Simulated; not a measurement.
# K8Sc8S16, PBEsol: a self-consistent calculation at fixed positions

Program: an electronic-structure code (development build), plane waves with its own PAW datasets. The cell is a crystal's, with a point defect. It was generated, and needn't be a real material.

## Input

Lengths are in Å, energies in eV and positions fractional. Keys for the starting density, mixing and convergence are left out.

```yaml
crystal:
  lattice:
    - [7.808205, -0.059936, -0.030353]
    - [-3.96754, 4.545172, 7.381374]
    - [3.944478, -8.765895, 7.172049]
  atoms:
    - { symbol: K, position: [0.003639, 0.006463, 0.00199] }
    - { symbol: K, position: [0.987929, 0.498477, 0.506786] }
    - { symbol: K, position: [0.99057, 0.704305, 0.216664] }
    - { symbol: Sc, position: [0.009674, 0.23876, 0.742844] }
    - { symbol: K, position: [0.50598, 0.017154, 0.975355] }
    - { symbol: K, position: [0.479189, 0.498481, 0.473605] }
    - { symbol: K, position: [0.472871, 0.715878, 0.274784] }
    - { symbol: K, position: [0.488077, 0.229354, 0.744322] }
    - { symbol: Sc, position: [0.252975, 0.275221, 0.244646] }
    - { symbol: Sc, position: [0.203656, 0.713512, 0.776184] }
    - { symbol: Sc, position: [0.262483, 0.48548, 0.982104] }
    - { symbol: Sc, position: [0.240966, 0.985026, 0.525618] }
    - { symbol: Sc, position: [0.783094, 0.224841, 0.260301] }
    - { symbol: Sc, position: [0.756118, 0.748981, 0.744903] }
    - { symbol: Sc, position: [0.786683, 0.505106, 0.006099] }
    - { symbol: K, position: [0.754673, 0.037979, 0.511955] }
    - { symbol: S, position: [0.121196, 0.456039, 0.210057] }
    - { symbol: S, position: [0.079619, 0.949374, 0.747081] }
    - { symbol: S, position: [0.117333, 0.173356, 0.512772] }
    - { symbol: S, position: [0.122121, 0.72331, 0.97711] }
    - { symbol: S, position: [0.572728, 0.447393, 0.24055] }
    - { symbol: S, position: [0.656716, 0.949525, 0.713711] }
    - { symbol: S, position: [0.571504, 0.205251, 0.497344] }
    - { symbol: S, position: [0.60065, 0.727755, 0.994889] }
    - { symbol: S, position: [0.40752, 0.331365, 0.012405] }
    - { symbol: S, position: [0.381464, 0.771071, 0.539728] }
    - { symbol: S, position: [0.386244, 0.031988, 0.284614] }
    - { symbol: S, position: [0.399249, 0.544817, 0.768941] }
    - { symbol: S, position: [0.837553, 0.266554, 0.028823] }
    - { symbol: S, position: [0.888582, 0.81407, 0.524712] }
    - { symbol: S, position: [0.910626, 0.034972, 0.277976] }
    - { symbol: S, position: [0.884521, 0.544877, 0.766974] }
kpoints:
  mp_grid: { grid: [3, 2, 2], shift: [0.0, 0.0, 0.0] }
magnetization:
  spin_polarized: false
scf:
  occupations: { method: fermi_dirac }
  lower_state_search: "off"
hamiltonian:
  pseudopotentials: { kind: paw }
  xc: pbesol
basis:
  ecutwfc: 420
```

## Result

- Free energy: -43221.8110 eV per cell, -1350.6816 eV per atom (its zero depends on the PAW datasets)
- Energy extrapolated to zero smearing: -43221.7390 eV per cell
- Valence electrons: 256
- k-points at the start of the run: 8
- Spin: not polarised

Electrons near each atom are the smooth valence density's integral over a sphere (radii in Å: K 1.40, Sc 1.40, S 1.32). The spheres may overlap, only waves up to 11 Å⁻¹ are summed, and the values aren't ionic charges.

| Atom | Electrons |
|---|---|
| K 1 | 7.87 |
| K 2 | 7.85 |
| K 3 | 7.91 |
| Sc 4 | 9.17 |
| K 5 | 7.87 |
| K 6 | 7.92 |
| K 7 | 7.87 |
| K 8 | 7.88 |
| Sc 9 | 9.63 |
| Sc 10 | 9.72 |
| Sc 11 | 9.71 |
| Sc 12 | 9.71 |
| Sc 13 | 9.50 |
| Sc 14 | 9.73 |
| Sc 15 | 9.51 |
| K 16 | 8.34 |
| S 17 | 5.46 |
| S 18 | 5.39 |
| S 19 | 5.33 |
| S 20 | 5.51 |
| S 21 | 5.43 |
| S 22 | 5.35 |
| S 23 | 5.39 |
| S 24 | 5.24 |
| S 25 | 5.43 |
| S 26 | 5.29 |
| S 27 | 5.21 |
| S 28 | 5.39 |
| S 29 | 5.31 |
| S 30 | 5.32 |
| S 31 | 5.35 |
| S 32 | 5.39 |

Long-wave Fourier components of the smooth valence density, as its integral over the cell times exp(-iG·r), in electrons:

| h k l | d, Å | Re | Im |
|---|---|---|---|
| 0 0 1 | 11.204 | 2.03 | 7.53 |
| 0 1 0 | 8.556 | -4.25 | -3.14 |
| 0 1 1 | 7.304 | -44.8 | 9.60 |
| 1 -1 0 | 6.907 | 3.34 | 4.47 |
| 1 0 1 | 6.864 | 2.64 | 6.10 |
| 1 -1 1 | 6.713 | 1.33 | -0.19 |
| 1 0 0 | 6.612 | 6.66 | -4.03 |
| 0 1 -1 | 6.388 | -2.30 | -4.56 |
| 0 0 2 | 5.602 | -2.15 | -2.70 |
| 1 0 2 | 5.307 | -2.01 | -10.9 |
| 1 -1 -1 | 5.295 | -5.02 | -0.31 |
| 1 -1 2 | 5.041 | -8.19 | -9.91 |
| 0 1 2 | 5.015 | 0.65 | -3.57 |
| 1 0 -1 | 4.972 | 3.47 | -4.49 |

This state isn't known to be the ground state.
